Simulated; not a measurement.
# SrBi2O6, r2SCAN: a self-consistent calculation at fixed positions

Program: an electronic-structure code (development build), plane waves with its own PAW datasets. The cell matches entry 1544910 of the Crystallography Open Database, at 1.021 times its volume per atom.

## Input

Lengths are in Å, energies in eV and positions fractional. Keys for the starting density, mixing and convergence are left out.

```yaml
crystal:
  lattice:
    - [2.789735, 4.831963, 0.0]
    - [-2.789735, 4.831963, 0.0]
    - [0.0, 0.0, 5.377463]
  atoms:
    - { symbol: Sr, position: [0.0, 0.0, 0.0] }
    - { symbol: Bi, position: [0.33333, 0.33334, 0.5] }
    - { symbol: Bi, position: [0.66667, 0.66666, 0.5] }
    - { symbol: O, position: [0.6278, 0.3722, 0.2764] }
    - { symbol: O, position: [0.0, 0.6278, 0.2764] }
    - { symbol: O, position: [0.3722, 0.0, 0.2764] }
    - { symbol: O, position: [0.0, 0.3722, 0.7236] }
    - { symbol: O, position: [0.3722, 0.6278, 0.7236] }
    - { symbol: O, position: [0.6278, 0.0, 0.7236] }
kpoints:
  mp_grid: { grid: [4, 4, 4], shift: [0.0, 0.0, 0.5] }
magnetization:
  spin_polarized: false
scf:
  occupations: { method: methfessel_paxton, width: 0.0166 }
  lower_state_search: "off"
hamiltonian:
  pseudopotentials: { kind: paw }
  xc: r2scan
basis:
  ecutwfc: 500
```

## Result

- Free energy: -31786.5116 eV per cell, -3531.8346 eV per atom (its zero depends on the PAW datasets)
- Energy extrapolated to zero smearing: -31786.5116 eV per cell
- Valence electrons: 76
- k-points at the start of the run: 10
- Spin: not polarised

Electrons near each atom are the smooth valence density's integral over a sphere (radii in Å: Sr 1.40, Bi 1.40, O 0.95). The spheres may overlap, only waves up to 11 Å⁻¹ are summed, and the values aren't ionic charges.

| Atom | Electrons |
|---|---|
| Sr 1 | 8.00 |
| Bi 2 | 13.03 |
| Bi 3 | 13.03 |
| O 4 | 5.66 |
| O 5 | 5.66 |
| O 6 | 5.66 |
| O 7 | 5.66 |
| O 8 | 5.66 |
| O 9 | 5.66 |

Long-wave Fourier components of the smooth valence density, as its integral over the cell times exp(-iG·r), in electrons:

| h k l | d, Å | Re | Im |
|---|---|---|---|
| 0 0 1 | 5.378 | -21.4 | 0.00 |
| 0 1 0 | 4.832 | -8.32 | 0.00 |
| 1 0 0 | 4.832 | -8.32 | 0.00 |
| 1 1 0 | 4.832 | -8.32 | 0.00 |
| 0 1 1 | 3.594 | 15.3 | 0.00 |
| 0 1 -1 | 3.594 | 15.3 | 0.00 |
| 1 0 1 | 3.594 | 15.3 | 0.00 |
| 1 0 -1 | 3.594 | 15.3 | 0.00 |
| 1 1 1 | 3.594 | 15.3 | 0.00 |
| 1 1 -1 | 3.594 | 15.3 | 0.00 |
| 1 2 0 | 2.790 | 6.39 | 0.00 |
| 1 -1 0 | 2.790 | 6.39 | 0.00 |
| 2 1 0 | 2.790 | 6.39 | 0.00 |
| 0 0 2 | 2.689 | -5.56 | 0.00 |

This state isn't known to be the ground state.
